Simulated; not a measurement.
# Ba, PBE: a self-consistent calculation at fixed positions

Program: an electronic-structure code (development build), plane waves with its own PAW datasets. The system is an isolated atom, molecule or cluster in a periodic box.

## Input

Lengths are in Å, energies in eV and positions fractional. Keys for the starting density, mixing and convergence are left out.

```yaml
crystal:
  lattice:
    - [10.527212, 0.0, 0.0]
    - [0.0, 10.308913, 0.0]
    - [0.0, 0.0, 10.946059]
  atoms:
    - { symbol: Ba, position: [0.5, 0.5, 0.5], spin: 1.0 }
kpoints:
  mp_grid: { grid: [1, 1, 1], shift: [0.0, 0.0, 0.0] }
magnetization:
  spin_polarized: true
scf:
  occupations: { method: fermi_dirac, width: 0.061 }
hamiltonian:
  pseudopotentials: { kind: paw }
  xc: pbe
basis:
  ecutwfc: 420
total_charge: 1
```

## Result

- Free energy: -5944.7600 eV per cell, -5944.7600 eV per atom (its zero depends on the PAW datasets)
- Energy extrapolated to zero smearing: -5944.7563 eV per cell
- Valence electrons: 9
- k-points at the start of the run: 1
- Spin: collinear
- Total spin moment of the cell: about 1.0 μB

Electrons near each atom are the smooth valence density's integral over a sphere (radii in Å: Ba 1.40). The spheres may overlap, only waves up to 11 Å⁻¹ are summed, and the values aren't ionic charges. The spin moments are the program's own, from other spheres that don't overlap.

| Atom | Electrons | Spin moment, μB |
|---|---|---|
| Ba 1 | 7.18 | 0.99 |

Long-wave Fourier components of the smooth valence density, as its integral over the cell times exp(-iG·r), in electrons:

| h k l | d, Å | Re | Im |
|---|---|---|---|
| 0 0 1 | 10.946 | -8.29 | 0.00 |
| 1 0 0 | 10.527 | -8.20 | 0.00 |
| 0 1 0 | 10.309 | -8.12 | 0.00 |
| 1 0 1 | 7.588 | 7.59 | 0.00 |
| 1 0 -1 | 7.588 | 7.59 | 0.00 |
| 0 1 1 | 7.505 | 7.52 | 0.00 |
| 0 1 -1 | 7.505 | 7.52 | 0.00 |
| 1 1 0 | 7.365 | 7.44 | 0.00 |
| 1 -1 0 | 7.365 | 7.44 | 0.00 |
| 1 1 1 | 6.111 | -6.92 | 0.00 |
| 1 1 -1 | 6.111 | -6.92 | 0.00 |
| 1 -1 1 | 6.111 | -6.92 | 0.00 |
| 1 -1 -1 | 6.111 | -6.92 | 0.00 |
| 0 0 2 | 5.473 | 6.62 | 0.00 |

This state isn't known to be the ground state.
